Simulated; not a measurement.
# Cl5B2, r2SCAN: a self-consistent calculation at fixed positions

Program: an electronic-structure code (development build), plane waves with its own PAW datasets. The cell is a crystal's, with a point defect. It was generated, and needn't be a real material.

## Input

Lengths are in Å, energies in eV and positions fractional. Keys for the starting density, mixing and convergence are left out.

```yaml
crystal:
  lattice:
    - [3.082044, 5.426981, 0.012215]
    - [-3.217198, 5.505012, 0.153853]
    - [-0.152587, 0.103291, 6.388012]
  atoms:
    - { symbol: Cl, position: [0.062613, 0.31447, 0.238575] }
    - { symbol: Cl, position: [0.648408, 0.385318, 0.755784] }
    - { symbol: Cl, position: [0.951718, 0.677762, 0.731938] }
    - { symbol: Cl, position: [0.333446, 0.623092, 0.245471] }
    - { symbol: Cl, position: [0.389439, 0.950966, 0.743224] }
    - { symbol: B, position: [0.307038, 0.34853, 0.274205] }
    - { symbol: B, position: [0.68212, 0.652731, 0.762381] }
kpoints:
  mp_grid: { grid: [4, 3, 3], shift: [0.5, 0.0, 0.5] }
magnetization:
  spin_polarized: false
scf:
  occupations: { method: fermi_dirac, width: 0.0287 }
  lower_state_search: "off"
hamiltonian:
  pseudopotentials: { kind: paw }
  xc: r2scan
basis:
  ecutwfc: 500
```

## Result

- Free energy: -5734.5665 eV per cell, -819.2238 eV per atom (its zero depends on the PAW datasets)
- Energy extrapolated to zero smearing: -5734.5509 eV per cell
- Valence electrons: 41
- k-points at the start of the run: 18
- Spin: not polarised

Electrons near each atom are the smooth valence density's integral over a sphere (radii in Å: Cl 1.28, B 1.15). The spheres may overlap, only waves up to 11 Å⁻¹ are summed, and the values aren't ionic charges.

| Atom | Electrons |
|---|---|
| Cl 1 | 6.38 |
| Cl 2 | 6.27 |
| Cl 3 | 6.31 |
| Cl 4 | 6.25 |
| Cl 5 | 6.26 |
| B 6 | 2.98 |
| B 7 | 3.08 |

Long-wave Fourier components of the smooth valence density, as its integral over the cell times exp(-iG·r), in electrons:

| h k l | d, Å | Re | Im |
|---|---|---|---|
| 0 0 1 | 6.381 | -0.33 | 5.95 |
| 0 1 0 | 5.510 | -10.0 | 1.82 |
| 1 1 0 | 5.463 | -2.28 | -4.21 |
| 1 0 0 | 5.398 | -1.69 | -4.53 |
| 0 1 1 | 4.290 | -6.98 | 3.79 |
| 1 1 1 | 4.214 | 3.36 | -3.10 |
| 1 0 -1 | 4.171 | 11.4 | 4.29 |
| 1 1 -1 | 4.089 | -1.99 | 1.47 |
| 1 0 1 | 4.073 | -11.4 | -3.84 |
| 0 1 -1 | 4.060 | 6.17 | -4.68 |
| 0 0 2 | 3.190 | -21.2 | -0.94 |
| 1 2 0 | 3.185 | -7.72 | -3.54 |
| 1 -1 0 | 3.146 | -2.81 | -1.42 |
| 2 1 0 | 3.120 | -7.11 | 4.00 |

This state isn't known to be the ground state.
